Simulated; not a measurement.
# Tb2O6In2, PBE +U: a self-consistent calculation at fixed positions

Program: an electronic-structure code (development build), plane waves with its own PAW datasets. The cell is a known structure type with other elements put in, at an estimated volume. It was generated, and needn't be a real material.

## Input

Lengths are in Å, energies in eV and positions fractional. Keys for the starting density, mixing and convergence are left out.

```yaml
crystal:
  lattice:
    - [4.08036448, 4.08036448, 0.0]
    - [0.0, 4.08036448, 4.08036448]
    - [4.08036448, 0.0, 4.08036448]
  atoms:
    - { symbol: Tb, position: [0.0, 0.0, 0.0], spin: 6.0 }
    - { symbol: Tb, position: [0.5, 0.5, 0.5], spin: -6.0 }
    - { symbol: O, position: [0.0, 0.5, 0.5], spin: 0.0 }
    - { symbol: O, position: [0.5, 0.0, 0.0], spin: 0.0 }
    - { symbol: O, position: [0.0, 0.5, 0.0], spin: 0.0 }
    - { symbol: O, position: [0.5, 0.0, 0.5], spin: 0.0 }
    - { symbol: O, position: [0.0, 0.0, 0.5], spin: 0.0 }
    - { symbol: O, position: [0.5, 0.5, 0.0], spin: 0.0 }
    - { symbol: In, position: [0.25, 0.25, 0.25], spin: 0.0 }
    - { symbol: In, position: [0.75, 0.75, 0.75], spin: 0.0 }
kpoints:
  mp_grid: { grid: [4, 4, 4], shift: [0.0, 0.0, 0.0] }
magnetization:
  spin_polarized: true
scf:
  occupations: { method: cold, width: 0.0135 }
hamiltonian:
  pseudopotentials: { kind: paw }
  xc: pbe
  hubbard:
    projectors: all-electron-ortho-atomic
    sites:
      - { species: Tb, l: f, u_eff: 6.72 }
      - { species: O, l: p, u_eff: 0.0 }
    v: [{ species: [Tb, O], l: [f, p], v: 1.32, r_cut: 3.462 }]
basis:
  ecutwfc: 420
```

## Result

- Free energy: -34491.0019 eV per cell, -3449.1002 eV per atom (its zero depends on the PAW datasets)
- Energy extrapolated to zero smearing: -34491.0019 eV per cell
- Valence electrons: 100
- k-points at the start of the run: 36 (the crystal's symmetry wasn't imposed)
- Spin: collinear
- Total spin moment of the cell: about 0.0 μB

Electrons near each atom are the smooth valence density's integral over a sphere (radii in Å: Tb 1.40, O 0.95, In 1.40). The spheres may overlap, only waves up to 11 Å⁻¹ are summed, and the values aren't ionic charges. The spin moments are the program's own, from other spheres that don't overlap.

| Atom | Electrons | Spin moment, μB |
|---|---|---|
| Tb 1 | 16.32 | 5.98 |
| Tb 2 | 16.32 | -5.98 |
| O 3 | 5.70 | 0.00 |
| O 4 | 5.70 | 0.00 |
| O 5 | 5.70 | 0.00 |
| O 6 | 5.70 | 0.00 |
| O 7 | 5.70 | 0.00 |
| O 8 | 5.70 | 0.00 |
| In 9 | 12.31 | 0.00 |
| In 10 | 12.31 | 0.00 |

Long-wave Fourier components of the smooth valence density, as the integral over the cell of the density times exp(-iG·r), in electrons:

| h k l | d, Å | Re | Im |
|---|---|---|---|
| 0 1 1 | 4.080 | -1.65 | 0.00 |
| 1 0 1 | 4.080 | -1.65 | 0.00 |
| 1 1 0 | 4.080 | -1.65 | 0.00 |
| 0 1 -1 | 2.885 | 27.9 | 0.00 |
| 1 0 -1 | 2.885 | 27.9 | 0.00 |
| 1 1 2 | 2.885 | 27.9 | 0.00 |
| 1 2 1 | 2.885 | 27.9 | 0.00 |
| 1 -1 0 | 2.885 | 27.9 | 0.00 |
| 2 1 1 | 2.885 | 27.9 | 0.00 |
| 0 0 2 | 2.356 | 28.8 | 0.00 |
| 0 2 0 | 2.356 | 28.7 | 0.00 |
| 2 0 0 | 2.356 | 28.7 | 0.00 |
| 2 2 2 | 2.356 | 28.7 | 0.00 |
| 0 2 2 | 2.040 | 44.3 | 0.00 |

This state isn't known to be the ground state. An open f shell has many self-consistent states, and a run often ends in a higher one.
